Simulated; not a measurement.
# Se8P2Cu6, r2SCAN: a self-consistent calculation at fixed positions

Program: an electronic-structure code (development build), plane waves with its own PAW datasets. The cell is a known structure type with other elements put in, at an estimated volume. It was generated, and needn't be a real material.

## Input

Lengths are in Å, energies in eV and positions fractional. Keys for the starting density, mixing and convergence are left out.

```yaml
crystal:
  lattice:
    - [7.42781507, 0.0, 0.0]
    - [0.0, 6.43376797, 0.0]
    - [0.0, 0.0, 6.16231396]
  atoms:
    - { symbol: Se, position: [0.5, 0.35974, 0.13075] }
    - { symbol: Se, position: [0.0, 0.64026, 0.63075] }
    - { symbol: Se, position: [0.2565, 0.13423, 0.63259] }
    - { symbol: Se, position: [0.2435, 0.86577, 0.13259] }
    - { symbol: Se, position: [0.7435, 0.13423, 0.63259] }
    - { symbol: Se, position: [0.7565, 0.86577, 0.13259] }
    - { symbol: P, position: [0.5, 0.67035, 0.9906] }
    - { symbol: P, position: [0.0, 0.32965, 0.4906] }
    - { symbol: Cu, position: [0.5, 0.35189, 0.49937] }
    - { symbol: Cu, position: [0.0, 0.64811, 0.99937] }
    - { symbol: Se, position: [0.5, 0.68123, 0.65521] }
    - { symbol: Se, position: [0.0, 0.31877, 0.15521] }
    - { symbol: Cu, position: [0.2536, 0.17207, 0.9864] }
    - { symbol: Cu, position: [0.2464, 0.82793, 0.4864] }
    - { symbol: Cu, position: [0.7464, 0.17207, 0.9864] }
    - { symbol: Cu, position: [0.7536, 0.82793, 0.4864] }
kpoints:
  mp_grid: { grid: [3, 3, 3], shift: [0.0, 0.0, 0.0] }
magnetization:
  spin_polarized: false
scf:
  occupations: { method: gaussian, width: 0.0114 }
  lower_state_search: "off"
hamiltonian:
  pseudopotentials: { kind: paw }
  xc: r2scan
basis:
  ecutwfc: 500
```

## Result

- Free energy: -85131.3954 eV per cell, -5320.7122 eV per atom (its zero depends on the PAW datasets)
- Energy extrapolated to zero smearing: -85131.3954 eV per cell
- Valence electrons: 252
- k-points at the start of the run: 8
- Spin: not polarised

Electrons near each atom are the smooth valence density's integral over a sphere (radii in Å: Se 1.40, P 1.39, Cu 1.40). The spheres may overlap, only waves up to 11 Å⁻¹ are summed, and the values aren't ionic charges.

| Atom | Electrons |
|---|---|
| Se 1 | 15.40 |
| Se 2 | 15.40 |
| Se 3 | 15.40 |
| Se 4 | 15.40 |
| Se 5 | 15.40 |
| Se 6 | 15.40 |
| P 7 | 5.04 |
| P 8 | 5.04 |
| Cu 9 | 18.80 |
| Cu 10 | 18.80 |
| Se 11 | 15.52 |
| Se 12 | 15.52 |
| Cu 13 | 19.17 |
| Cu 14 | 19.17 |
| Cu 15 | 19.17 |
| Cu 16 | 19.17 |

Long-wave Fourier components of the smooth valence density, as its integral over the cell times exp(-iG·r), in electrons:

| h k l | d, Å | Re | Im |
|---|---|---|---|
| 0 1 0 | 6.434 | 16.5 | 0.00 |
| 1 1 0 | 4.863 | 0.00 | 20.9 |
| 1 -1 0 | 4.863 | 0.00 | -20.9 |
| 1 0 1 | 4.743 | 24.2 | -4.52 |
| 1 0 -1 | 4.743 | 24.2 | 4.52 |
| 0 1 1 | 4.450 | -0.92 | -27.3 |
| 0 1 -1 | 4.450 | 0.92 | -27.3 |
| 1 1 1 | 3.817 | -11.5 | -3.85 |
| 1 1 -1 | 3.817 | -11.5 | 3.85 |
| 1 -1 1 | 3.817 | -11.5 | -3.85 |
| 1 -1 -1 | 3.817 | -11.5 | 3.85 |
| 2 0 0 | 3.714 | -26.8 | 0.00 |
| 0 2 0 | 3.217 | -68.4 | 0.00 |
| 2 1 0 | 3.216 | -102 | 0.00 |

This state isn't known to be the ground state.
